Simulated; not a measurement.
# Tl3Br3Gd3, r2SCAN: a self-consistent calculation at fixed positions

Program: an electronic-structure code (development build), plane waves with its own PAW datasets. The cell is a known structure type with other elements put in, at an estimated volume. It was generated, and needn't be a real material.

## Input

Lengths are in Å, energies in eV and positions fractional. Keys for the starting density, mixing and convergence are left out.

```yaml
crystal:
  lattice:
    - [4.224568, 7.317162, 0.0]
    - [-4.224568, 7.317162, 0.0]
    - [0.0, 0.0, 4.141882]
  atoms:
    - { symbol: Tl, position: [0.245, 0.755, 0.0] }
    - { symbol: Tl, position: [0.755, 0.0, 0.0] }
    - { symbol: Tl, position: [0.0, 0.245, 0.0] }
    - { symbol: Br, position: [0.0, 0.0, 0.5] }
    - { symbol: Br, position: [0.3333, 0.3334, 0.0] }
    - { symbol: Br, position: [0.6667, 0.6666, 0.0] }
    - { symbol: Gd, position: [0.585, 0.415, 0.5] }
    - { symbol: Gd, position: [0.415, 0.0, 0.5] }
    - { symbol: Gd, position: [0.0, 0.585, 0.5] }
kpoints:
  mp_grid: { grid: [3, 3, 4], shift: [0.0, 0.0, 0.5] }
magnetization:
  spin_polarized: false
scf:
  occupations: { method: gaussian, width: 0.1838 }
  lower_state_search: standard
hamiltonian:
  pseudopotentials: { kind: paw }
  xc: r2scan
basis:
  ecutwfc: 500
```

## Result

- Free energy: -70775.0047 eV per cell, -7863.8894 eV per atom (its zero depends on the PAW datasets)
- Energy extrapolated to zero smearing: -70774.9344 eV per cell
- Valence electrons: 114
- k-points at the start of the run: 18 (the crystal's symmetry wasn't imposed)
- Spin: not polarised

Electrons near each atom are the smooth valence density's integral over a sphere (radii in Å: Tl 1.40, Br 1.40, Gd 1.40). The spheres may overlap, only waves up to 11 Å⁻¹ are summed, and the values aren't ionic charges.

| Atom | Electrons |
|---|---|
| Tl 1 | 11.33 |
| Tl 2 | 11.33 |
| Tl 3 | 11.33 |
| Br 4 | 6.21 |
| Br 5 | 6.15 |
| Br 6 | 6.15 |
| Gd 7 | 15.79 |
| Gd 8 | 15.79 |
| Gd 9 | 15.79 |

Long-wave Fourier components of the smooth valence density, as its integral over the cell times exp(-iG·r), in electrons:

| h k l | d, Å | Re | Im |
|---|---|---|---|
| 0 1 0 | 7.317 | 0.76 | 0.00 |
| 1 0 0 | 7.317 | 0.77 | 0.00 |
| 1 1 0 | 7.317 | 0.77 | 0.00 |
| 1 -1 0 | 4.225 | -11.9 | -7.13 |
| 1 2 0 | 4.225 | -11.9 | -7.13 |
| 2 1 0 | 4.225 | -11.9 | 7.14 |
| 0 0 1 | 4.142 | -7.32 | 0.01 |
| 0 2 0 | 3.659 | 15.5 | 0.00 |
| 2 0 0 | 3.659 | 15.5 | 0.00 |
| 2 2 0 | 3.659 | 15.5 | 0.00 |
| 0 1 1 | 3.604 | 9.82 | -0.02 |
| 0 1 -1 | 3.604 | 9.82 | 0.02 |
| 1 0 1 | 3.604 | 9.82 | 0.01 |
| 1 0 -1 | 3.604 | 9.83 | -0.01 |

This state isn't known to be the ground state.
